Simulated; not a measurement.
# KAuF6, a composed functional: a self-consistent calculation at fixed positions

Program: an electronic-structure code (development build), plane waves with its own PAW datasets. The cell is strained, with displaced atoms. It was generated, and needn't be a real material.

## Input

Lengths are in Å, energies in eV and positions fractional. Keys for the starting density, mixing and convergence are left out.

```yaml
crystal:
  lattice:
    - [3.78842, 2.074579, 2.384155]
    - [-3.913253, 2.283343, 2.39077]
    - [0.118378, -4.414818, 2.437955]
  atoms:
    - { symbol: K, position: [0.496504, 0.508301, 0.488298] }
    - { symbol: Au, position: [0.991995, 0.999408, 0.997893] }
    - { symbol: F, position: [0.285297, 0.278116, 0.943687] }
    - { symbol: F, position: [0.939454, 0.254183, 0.264708] }
    - { symbol: F, position: [0.285066, 0.951039, 0.280542] }
    - { symbol: F, position: [0.047772, 0.729271, 0.716186] }
    - { symbol: F, position: [0.736729, 0.721787, 0.06327] }
    - { symbol: F, position: [0.721673, 0.053095, 0.72904] }
kpoints:
  mp_grid: { grid: [4, 4, 4], shift: [0.0, 0.0, 0.0] }
magnetization:
  spin_polarized: false
scf:
  occupations: { method: gaussian, width: 0.0124 }
  lower_state_search: "off"
hamiltonian:
  pseudopotentials: { kind: paw }
  xc: { exchange: { rpbe: 0.65, b88: 0.35 }, correlation: pbe }
basis:
  ecutwfc: 420
```

## Result

- Free energy: -19571.3223 eV per cell, -2446.4153 eV per atom (its zero depends on the PAW datasets)
- Energy extrapolated to zero smearing: -19571.3223 eV per cell
- Valence electrons: 70
- k-points at the start of the run: 36
- Spin: not polarised

Electrons near each atom are the smooth valence density's integral over a sphere (radii in Å: K 1.40, Au 1.40, F 0.96). The spheres may overlap, only waves up to 11 Å⁻¹ are summed, and the values aren't ionic charges.

| Atom | Electrons |
|---|---|
| K 1 | 7.82 |
| Au 2 | 19.16 |
| F 3 | 6.68 |
| F 4 | 6.81 |
| F 5 | 6.65 |
| F 6 | 6.73 |
| F 7 | 6.74 |
| F 8 | 6.70 |

Long-wave Fourier components of the smooth valence density, as the integral over the cell of the density times exp(-iG·r), in electrons:

| h k l | d, Å | Re | Im |
|---|---|---|---|
| 0 1 0 | 4.936 | 17.2 | 0.22 |
| 0 0 1 | 4.902 | 16.2 | -0.61 |
| 1 0 0 | 4.801 | 15.7 | 1.21 |
| 0 1 -1 | 3.906 | 19.7 | -1.23 |
| 1 -1 0 | 3.846 | 20.6 | 0.31 |
| 1 0 -1 | 3.727 | 19.4 | 0.64 |
| 1 0 1 | 3.194 | 11.2 | 1.80 |
| 0 1 1 | 3.165 | 10.2 | -1.06 |
| 1 1 0 | 3.142 | 10.7 | 1.43 |
| 1 -1 1 | 3.085 | 18.5 | -0.14 |
| 1 1 -1 | 2.978 | 18.2 | 1.66 |
| 1 -1 -1 | 2.970 | 17.3 | 0.77 |
| 0 2 0 | 2.468 | 2.58 | -1.56 |
| 0 0 2 | 2.451 | 2.11 | -0.01 |

This state isn't known to be the ground state.
